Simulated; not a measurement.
# V2C2, PBE: a self-consistent calculation at fixed positions

Program: an electronic-structure code (development build), plane waves with its own PAW datasets. The cell is strained, with displaced atoms. It was generated, and needn't be a real material.

## Input

Lengths are in Å, energies in eV and positions fractional. Keys for the starting density, mixing and convergence are left out.

```yaml
crystal:
  lattice:
    - [-2.2319, -0.006825, 2.136968]
    - [2.082903, 0.098237, 1.98797]
    - [0.105061, 4.351542, 0.091412]
  atoms:
    - { symbol: V, position: [0.013539, 0.038309, 0.978749] }
    - { symbol: V, position: [0.44145, 0.560063, 0.602663] }
    - { symbol: C, position: [0.016297, 0.952723, 0.531466] }
    - { symbol: C, position: [0.483436, 0.525722, 0.998652] }
kpoints:
  mp_grid: { grid: [6, 6, 4], shift: [0.0, 0.5, 0.5] }
magnetization:
  spin_polarized: false
scf:
  occupations: { method: fermi_dirac }
  lower_state_search: "off"
hamiltonian:
  pseudopotentials: { kind: paw }
  xc: pbe
basis:
  ecutwfc: 420
```

## Result

- Free energy: -6326.1749 eV per cell, -1581.5437 eV per atom (its zero depends on the PAW datasets)
- Energy extrapolated to zero smearing: -6326.1355 eV per cell
- Valence electrons: 34
- k-points at the start of the run: 72
- Spin: not polarised

Electrons near each atom are the smooth valence density's integral over a sphere (radii in Å: V 1.40, C 1.06). The spheres may overlap, only waves up to 11 Å⁻¹ are summed, and the values aren't ionic charges.

| Atom | Electrons |
|---|---|
| V 1 | 13.02 |
| V 2 | 13.63 |
| C 3 | 4.06 |
| C 4 | 4.17 |

Long-wave Fourier components of the smooth valence density, as the integral over the cell of the density times exp(-iG·r), in electrons:

| h k l | d, Å | Re | Im |
|---|---|---|---|
| 0 0 1 | 4.344 | 2.04 | 8.26 |
| 1 0 0 | 3.087 | 0.52 | -4.38 |
| 0 1 0 | 2.872 | 0.23 | 2.15 |
| 1 0 -1 | 2.519 | 6.97 | 4.23 |
| 1 0 1 | 2.514 | 10.4 | -1.28 |
| 0 1 1 | 2.472 | 7.00 | -6.80 |
| 0 1 -1 | 2.326 | 9.53 | -1.22 |
| 0 0 2 | 2.172 | 10.5 | -4.84 |
| 1 -1 0 | 2.151 | 13.4 | 4.95 |
| 1 1 0 | 2.057 | 14.0 | -1.72 |
| 1 -1 -1 | 1.968 | 4.67 | -4.90 |
| 1 1 1 | 1.893 | 0.98 | 2.32 |
| 1 -1 1 | 1.890 | -0.01 | 2.06 |
| 1 1 -1 | 1.827 | 0.47 | -5.80 |

This state isn't known to be the ground state.
